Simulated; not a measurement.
# Se2LuAg, PBE: a self-consistent calculation at fixed positions

Program: an electronic-structure code (development build), plane waves with its own PAW datasets. The cell is a known structure type with other elements put in, then strained and with its atoms displaced. It was generated, and needn't be a real material.

## Input

Lengths are in Å, energies in eV and positions fractional. Keys for the starting density, mixing and convergence are left out.

```yaml
crystal:
  lattice:
    - [1.86108, 3.248439, 0.04192]
    - [-1.978343, 3.316141, -0.082538]
    - [-1.704899, 1.083787, 7.510828]
  atoms:
    - { symbol: Se, position: [0.203003, 0.561131, 0.674177] }
    - { symbol: Se, position: [0.851074, 0.508897, 0.279361] }
    - { symbol: Lu, position: [0.494704, 0.987732, 0.522626] }
    - { symbol: Ag, position: [0.158752, 0.907449, 0.9528] }
kpoints:
  mp_grid: { grid: [6, 6, 3], shift: [0.5, 0.0, 0.5] }
magnetization:
  spin_polarized: false
scf:
  occupations: { method: cold, width: 0.2339 }
  lower_state_search: "off"
hamiltonian:
  pseudopotentials: { kind: paw }
  xc: pbe
basis:
  ecutwfc: 420
```

## Result

- Free energy: -33263.7422 eV per cell, -8315.9355 eV per atom (its zero depends on the PAW datasets)
- Energy extrapolated to zero smearing: -33263.7434 eV per cell
- Valence electrons: 76
- k-points at the start of the run: 54
- Spin: not polarised

Electrons near each atom are the smooth valence density's integral over a sphere (radii in Å: Se 1.40, Lu 1.40, Ag 1.40). The spheres may overlap, only waves up to 11 Å⁻¹ are summed, and the values aren't ionic charges.

| Atom | Electrons |
|---|---|
| Se 1 | 15.46 |
| Se 2 | 15.03 |
| Lu 3 | 23.24 |
| Ag 4 | 17.79 |

Long-wave Fourier components of the smooth valence density, as its integral over the cell times exp(-iG·r), in electrons:

| h k l | d, Å | Re | Im |
|---|---|---|---|
| 0 0 1 | 7.568 | -15.7 | 6.92 |
| 0 0 2 | 3.784 | 11.7 | -2.93 |
| 0 1 1 | 3.296 | -5.67 | 11.2 |
| 0 1 0 | 3.277 | 6.96 | 13.7 |
| 1 1 0 | 3.252 | -12.0 | -4.76 |
| 1 0 0 | 3.249 | -0.58 | -13.6 |
| 1 1 1 | 3.143 | 13.0 | 2.28 |
| 1 0 -1 | 3.094 | -0.25 | -2.52 |
| 1 0 1 | 2.888 | 41.0 | -10.1 |
| 1 1 -1 | 2.853 | 43.5 | -14.6 |
| 0 1 2 | 2.818 | 39.1 | 9.10 |
| 0 1 -1 | 2.783 | 4.70 | -3.75 |
| 1 1 2 | 2.646 | 12.0 | 3.16 |
| 1 0 -2 | 2.589 | -11.6 | -17.9 |

This state isn't known to be the ground state.
